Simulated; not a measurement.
# AgAs4O6Cl, a composed functional +U: a self-consistent calculation at fixed positions

Program: an electronic-structure code (development build), plane waves with its own PAW datasets. The cell is a known structure type with other elements put in, at an estimated volume. It was generated, and needn't be a real material.

## Input

Lengths are in Å, energies in eV and positions fractional. Keys for the starting density, mixing and convergence are left out.

```yaml
crystal:
  lattice:
    - [4.995578, 0.0, 0.0]
    - [-2.497789, 4.326302, 0.0]
    - [0.0, 0.0, 8.509683]
  atoms:
    - { symbol: Ag, position: [0.0, 0.0, 0.5] }
    - { symbol: As, position: [0.33333, 0.66667, 0.20796] }
    - { symbol: As, position: [0.66666, 0.33333, 0.20796] }
    - { symbol: As, position: [0.33333, 0.66667, 0.79204] }
    - { symbol: As, position: [0.66667, 0.33334, 0.79204] }
    - { symbol: O, position: [0.5, 0.0, 0.3171] }
    - { symbol: O, position: [0.5, 0.5, 0.3171] }
    - { symbol: O, position: [0.0, 0.5, 0.3171] }
    - { symbol: O, position: [0.0, 0.5, 0.6829] }
    - { symbol: O, position: [0.5, 0.5, 0.6829] }
    - { symbol: O, position: [0.5, 0.0, 0.6829] }
    - { symbol: Cl, position: [0.0, 0.0, 0.0] }
kpoints:
  mp_grid: { grid: [4, 4, 2], shift: [0.0, 0.0, 0.5] }
magnetization:
  spin_polarized: false
scf:
  occupations: { method: fermi_dirac }
  lower_state_search: "off"
hamiltonian:
  pseudopotentials: { kind: paw }
  xc: { exchange: r2scan, correlation: pbesol }
  hubbard:
    projectors: all-electron-ortho-atomic
    sites:
      - { species: As, l: p, u_eff: 2.21 }
      - { species: O, l: p, u_eff: 5.7 }
basis:
  ecutwfc: 500
```

## Result

- Free energy: -31577.1708 eV per cell, -2631.4309 eV per atom (its zero depends on the PAW datasets)
- Energy extrapolated to zero smearing: -31577.1708 eV per cell
- Valence electrons: 122
- k-points at the start of the run: 4
- Spin: not polarised

Electrons near each atom are the smooth valence density's integral over a sphere (radii in Å: Ag 1.40, As 1.40, O 0.95, Cl 1.28). The spheres may overlap, only waves up to 11 Å⁻¹ are summed, and the values aren't ionic charges.

| Atom | Electrons |
|---|---|
| Ag 1 | 17.63 |
| As 2 | 15.81 |
| As 3 | 15.81 |
| As 4 | 15.81 |
| As 5 | 15.81 |
| O 6 | 6.04 |
| O 7 | 6.04 |
| O 8 | 6.04 |
| O 9 | 6.04 |
| O 10 | 6.04 |
| O 11 | 6.04 |
| Cl 12 | 6.21 |

Eigenvalues of the Hubbard occupation matrices (for one spin):

- As 2 4p: 0.26 0.26 0.51
- As 3 4p: 0.26 0.26 0.51
- As 4 4p: 0.26 0.26 0.51
- As 5 4p: 0.26 0.26 0.51
- O 6 2p: 0.76 0.88 0.93
- O 7 2p: 0.76 0.88 0.93
- O 8 2p: 0.76 0.88 0.93
- O 9 2p: 0.76 0.88 0.93
- O 10 2p: 0.76 0.88 0.93
- O 11 2p: 0.76 0.88 0.93

Long-wave Fourier components of the smooth valence density, as its integral over the cell times exp(-iG·r), in electrons:

| h k l | d, Å | Re | Im |
|---|---|---|---|
| 0 0 1 | 8.510 | -11.1 | 0.00 |
| 0 1 0 | 4.326 | -13.9 | 0.00 |
| 1 0 0 | 4.326 | -13.9 | 0.00 |
| 1 -1 0 | 4.326 | -13.9 | 0.00 |
| 0 0 2 | 4.255 | -40.5 | 0.00 |
| 0 1 1 | 3.857 | -11.8 | 0.00 |
| 0 1 -1 | 3.857 | -11.8 | 0.00 |
| 1 0 1 | 3.857 | -11.8 | 0.00 |
| 1 0 -1 | 3.857 | -11.8 | 0.00 |
| 1 -1 1 | 3.857 | -11.8 | 0.00 |
| 1 -1 -1 | 3.857 | -11.8 | 0.00 |
| 0 1 2 | 3.034 | 39.4 | 0.00 |
| 0 1 -2 | 3.034 | 39.4 | 0.00 |
| 1 0 2 | 3.034 | 39.4 | 0.00 |

This state isn't known to be the ground state.
